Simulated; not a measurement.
# F6SrPb, PBE: a self-consistent calculation at fixed positions

Program: an electronic-structure code (development build), plane waves with its own PAW datasets. The cell is a known structure type with other elements put in, at an estimated volume. It was generated, and needn't be a real material.

## Input

Lengths are in Å, energies in eV and positions fractional. Keys for the starting density, mixing and convergence are left out.

```yaml
crystal:
  lattice:
    - [4.934015, 0.0, 0.0]
    - [-0.586771, 4.899001, 0.0]
    - [-0.586771, -0.661247, 4.854169]
  atoms:
    - { symbol: F, position: [0.272, 0.272, 0.861] }
    - { symbol: F, position: [0.861, 0.272, 0.272] }
    - { symbol: F, position: [0.272, 0.861, 0.272] }
    - { symbol: F, position: [0.728, 0.728, 0.139] }
    - { symbol: F, position: [0.728, 0.139, 0.728] }
    - { symbol: F, position: [0.139, 0.728, 0.728] }
    - { symbol: Sr, position: [0.5, 0.5, 0.5] }
    - { symbol: Pb, position: [0.0, 0.0, 0.0] }
kpoints:
  mp_grid: { grid: [4, 4, 4], shift: [0.0, 0.0, 0.0] }
magnetization:
  spin_polarized: false
scf:
  occupations: { method: fermi_dirac }
  lower_state_search: "off"
hamiltonian:
  pseudopotentials: { kind: paw }
  xc: pbe
basis:
  ecutwfc: 420
```

## Result

- Free energy: -20304.0551 eV per cell, -2538.0069 eV per atom (its zero depends on the PAW datasets)
- Energy extrapolated to zero smearing: -20304.0551 eV per cell
- Valence electrons: 66
- k-points at the start of the run: 13
- Spin: not polarised

Electrons near each atom are the smooth valence density's integral over a sphere (radii in Å: F 0.96, Sr 1.40, Pb 1.40). The spheres may overlap, only waves up to 11 Å⁻¹ are summed, and the values aren't ionic charges.

| Atom | Electrons |
|---|---|
| F 1 | 6.73 |
| F 2 | 6.73 |
| F 3 | 6.73 |
| F 4 | 6.73 |
| F 5 | 6.73 |
| F 6 | 6.73 |
| Sr 7 | 7.95 |
| Pb 8 | 12.54 |

Long-wave Fourier components of the smooth valence density, as the integral over the cell of the density times exp(-iG·r), in electrons:

| h k l | d, Å | Re | Im |
|---|---|---|---|
| 1 0 0 | 4.854 | 8.21 | 0.00 |
| 0 0 1 | 4.854 | 8.21 | 0.00 |
| 0 1 0 | 4.854 | 8.21 | 0.00 |
| 0 1 -1 | 3.691 | 5.93 | 0.00 |
| 1 0 -1 | 3.691 | 5.93 | 0.00 |
| 1 -1 0 | 3.691 | 5.93 | 0.00 |
| 0 1 1 | 3.222 | 17.3 | 0.00 |
| 1 1 0 | 3.222 | 17.3 | 0.00 |
| 1 0 1 | 3.222 | 17.3 | 0.00 |
| 1 1 -1 | 2.938 | 12.2 | 0.00 |
| 1 -1 1 | 2.938 | 12.2 | 0.00 |
| 1 -1 -1 | 2.938 | 12.2 | 0.00 |
| 1 1 1 | 2.487 | -21.8 | 0.00 |
| 2 0 0 | 2.427 | -10.7 | 0.00 |

This state isn't known to be the ground state.
